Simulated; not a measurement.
# Br6S2, PBE: a self-consistent calculation at fixed positions

Program: an electronic-structure code (development build), plane waves with its own PAW datasets. The cell is a known structure type with other elements put in, at an estimated volume. It was generated, and needn't be a real material.

## Input

Lengths are in Å, energies in eV and positions fractional. Keys for the starting density, mixing and convergence are left out.

```yaml
crystal:
  lattice:
    - [3.491517, 6.034173, 0.0]
    - [3.491517, -6.034173, 0.0]
    - [2.329967, 0.0, -6.172601]
  atoms:
    - { symbol: Br, position: [0.224, 0.224, 0.798] }
    - { symbol: Br, position: [0.776, 0.776, 0.202] }
    - { symbol: Br, position: [0.962, 0.6, 0.736] }
    - { symbol: Br, position: [0.4, 0.038, 0.264] }
    - { symbol: Br, position: [0.038, 0.4, 0.264] }
    - { symbol: Br, position: [0.6, 0.962, 0.736] }
    - { symbol: S, position: [0.175, 0.825, 0.0] }
    - { symbol: S, position: [0.825, 0.175, 0.0] }
kpoints:
  mp_grid: { grid: [3, 3, 3], shift: [0.0, 0.0, 0.0] }
magnetization:
  spin_polarized: false
scf:
  occupations: { method: fermi_dirac }
  lower_state_search: "off"
hamiltonian:
  pseudopotentials: { kind: paw }
  xc: pbe
total_charge: -2
basis:
  ecutwfc: 420
```

## Result

- Free energy: -18494.7972 eV per cell, -2311.8497 eV per atom (its zero depends on the PAW datasets)
- Energy extrapolated to zero smearing: -18494.6315 eV per cell
- Valence electrons: 56
- k-points at the start of the run: 10
- Spin: not polarised

Electrons near each atom are the smooth valence density's integral over a sphere (radii in Å: Br 1.40, S 1.32). The spheres may overlap, only waves up to 11 Å⁻¹ are summed, and the values aren't ionic charges.

| Atom | Electrons |
|---|---|
| Br 1 | 6.05 |
| Br 2 | 6.05 |
| Br 3 | 6.02 |
| Br 4 | 6.02 |
| Br 5 | 6.02 |
| Br 6 | 6.02 |
| S 7 | 5.00 |
| S 8 | 5.00 |

Long-wave Fourier components of the smooth valence density, as its integral over the cell times exp(-iG·r), in electrons:

| h k l | d, Å | Re | Im |
|---|---|---|---|
| 0 0 1 | 6.173 | 11.0 | 0.00 |
| 1 -1 0 | 6.034 | -8.87 | 0.00 |
| 0 1 0 | 5.745 | 7.80 | 0.00 |
| 1 0 0 | 5.745 | 7.80 | 0.00 |
| 0 1 1 | 5.062 | 5.54 | 0.00 |
| 1 0 1 | 5.062 | 5.54 | 0.00 |
| 1 -1 1 | 4.315 | -0.79 | 0.00 |
| 1 -1 -1 | 4.315 | -0.79 | 0.00 |
| 0 1 -1 | 3.675 | 2.32 | 0.00 |
| 1 0 -1 | 3.675 | 2.32 | 0.00 |
| 1 1 1 | 3.431 | 2.09 | 0.00 |
| 1 -2 0 | 3.425 | -7.48 | 0.00 |
| 2 -1 0 | 3.425 | -7.48 | 0.00 |
| 1 1 0 | 3.267 | -12.7 | 0.00 |

This state isn't known to be the ground state.
